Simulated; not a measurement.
# VSr, RPBE: a self-consistent calculation at fixed positions

Program: an electronic-structure code (development build), plane waves with its own PAW datasets. The cell is a known structure type with other elements put in, then strained and with its atoms displaced. It was generated, and needn't be a real material.

## Input

Lengths are in Å, energies in eV and positions fractional. Keys for the starting density, mixing and convergence are left out.

```yaml
crystal:
  lattice:
    - [3.569189, -0.010084, -0.001024]
    - [-0.010084, 3.551411, -0.006032]
    - [-0.001024, -0.006032, 3.571654]
  atoms:
    - { symbol: V, position: [0.594349, 0.51789, 0.423887] }
    - { symbol: Sr, position: [0.032071, 0.012602, 0.934192] }
kpoints:
  mp_grid: { grid: [5, 5, 5], shift: [0.0, 0.0, 0.5] }
magnetization:
  spin_polarized: false
scf:
  occupations: { method: methfessel_paxton, width: 0.0705 }
  lower_state_search: "off"
hamiltonian:
  pseudopotentials: { kind: paw }
  xc: rpbe
basis:
  ecutwfc: 420
```

## Result

- Free energy: -6464.3431 eV per cell, -3232.1715 eV per atom (its zero depends on the PAW datasets)
- Energy extrapolated to zero smearing: -6464.3434 eV per cell
- Valence electrons: 23
- k-points at the start of the run: 63
- Spin: not polarised

Electrons near each atom are the smooth valence density's integral over a sphere (radii in Å: V 1.40, Sr 1.40). The spheres may overlap, only waves up to 11 Å⁻¹ are summed, and the values aren't ionic charges.

| Atom | Electrons |
|---|---|
| V 1 | 11.89 |
| Sr 2 | 8.34 |

Long-wave Fourier components of the smooth valence density, as its integral over the cell times exp(-iG·r), in electrons:

| h k l | d, Å | Re | Im |
|---|---|---|---|
| 0 0 1 | 3.572 | -3.14 | -2.03 |
| 1 0 0 | 3.569 | -2.25 | 4.06 |
| 0 1 0 | 3.551 | -3.67 | 0.60 |
| 1 0 -1 | 2.525 | 6.42 | -8.42 |
| 1 -1 0 | 2.525 | 10.0 | -3.79 |
| 1 0 1 | 2.524 | 10.7 | -0.06 |
| 0 1 -1 | 2.523 | 9.18 | -5.73 |
| 0 1 1 | 2.514 | 10.1 | 3.75 |
| 1 1 0 | 2.510 | 8.93 | -5.66 |
| 1 -1 1 | 2.063 | -3.49 | 0.74 |
| 1 -1 -1 | 2.060 | -1.22 | 3.54 |
| 1 1 -1 | 2.057 | -0.29 | 3.84 |
| 1 1 1 | 2.051 | -3.25 | 1.65 |
| 0 0 2 | 1.786 | 4.05 | 5.37 |

This state isn't known to be the ground state.
